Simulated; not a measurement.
# Bi2P4ClEu, PBE: a self-consistent calculation at fixed positions

Program: an electronic-structure code (development build), plane waves with its own PAW datasets. The cell is a known structure type with other elements put in, then strained and with its atoms displaced. It was generated, and needn't be a real material.

## Input

Lengths are in Å, energies in eV and positions fractional. Keys for the starting density, mixing and convergence are left out.

```yaml
crystal:
  lattice:
    - [4.209496, -0.000429, -0.000316]
    - [-0.000429, 4.22647, -0.005724]
    - [-0.000728, -0.013175, 9.741752]
  atoms:
    - { symbol: Bi, position: [0.528131, 0.480019, 0.724385] }
    - { symbol: Bi, position: [0.504867, 0.533131, 0.285266] }
    - { symbol: P, position: [0.48227, 0.040985, 0.837129] }
    - { symbol: P, position: [0.00922, 0.467482, 0.839745] }
    - { symbol: P, position: [0.537203, 0.98454, 0.172367] }
    - { symbol: P, position: [0.004447, 0.492145, 0.164041] }
    - { symbol: Cl, position: [0.009731, 0.976054, 0.505324] }
    - { symbol: Eu, position: [0.00113, 0.990787, 0.990799] }
kpoints:
  mp_grid: { grid: [4, 4, 2], shift: [0.0, 0.0, 0.5] }
magnetization:
  spin_polarized: true
  magnetic_field: -32.16
scf:
  occupations: { method: fermi_dirac }
hamiltonian:
  pseudopotentials: { kind: paw }
  xc: pbe
basis:
  ecutwfc: 420
```

## Result

- Free energy: -37654.9793 eV per cell, -4706.8724 eV per atom (its zero depends on the PAW datasets)
- Energy extrapolated to zero smearing: -37654.9059 eV per cell
- Valence electrons: 74
- k-points at the start of the run: 16
- Spin: collinear
- Total spin moment of the cell: about -6.1 μB

Electrons near each atom are the smooth valence density's integral over a sphere (radii in Å: Bi 1.40, P 1.39, Cl 1.28, Eu 1.40). The spheres may overlap, only waves up to 11 Å⁻¹ are summed, and the values aren't ionic charges. The spin moments are the program's own, from other spheres that don't overlap.

| Atom | Electrons | Spin moment, μB |
|---|---|---|
| Bi 1 | 13.31 | 0.01 |
| Bi 2 | 13.25 | 0.01 |
| P 3 | 5.13 | 0.03 |
| P 4 | 5.02 | 0.03 |
| P 5 | 4.93 | 0.05 |
| P 6 | 4.81 | 0.05 |
| Cl 7 | 6.13 | 0.03 |
| Eu 8 | 15.29 | -6.17 |

Long-wave Fourier components of the smooth valence density, as its integral over the cell times exp(-iG·r), in electrons:

| h k l | d, Å | Re | Im |
|---|---|---|---|
| 0 0 1 | 9.742 | 13.2 | 1.12 |
| 0 0 2 | 4.871 | -8.75 | 2.74 |
| 0 1 0 | 4.226 | -3.14 | 1.07 |
| 1 0 0 | 4.210 | -3.08 | 1.85 |
| 0 1 -1 | 3.881 | 6.28 | -1.43 |
| 0 1 1 | 3.873 | 14.9 | -0.38 |
| 1 0 -1 | 3.864 | 11.4 | -0.99 |
| 1 0 1 | 3.864 | 10.4 | 0.77 |
| 0 0 3 | 3.247 | 7.03 | 1.88 |
| 0 1 -2 | 3.196 | 29.1 | 0.84 |
| 0 1 2 | 3.188 | 28.9 | 1.04 |
| 1 0 -2 | 3.185 | 28.5 | -1.84 |
| 1 0 2 | 3.185 | 30.5 | -2.18 |
| 1 -1 0 | 2.983 | 21.2 | -1.76 |

This state isn't known to be the ground state.
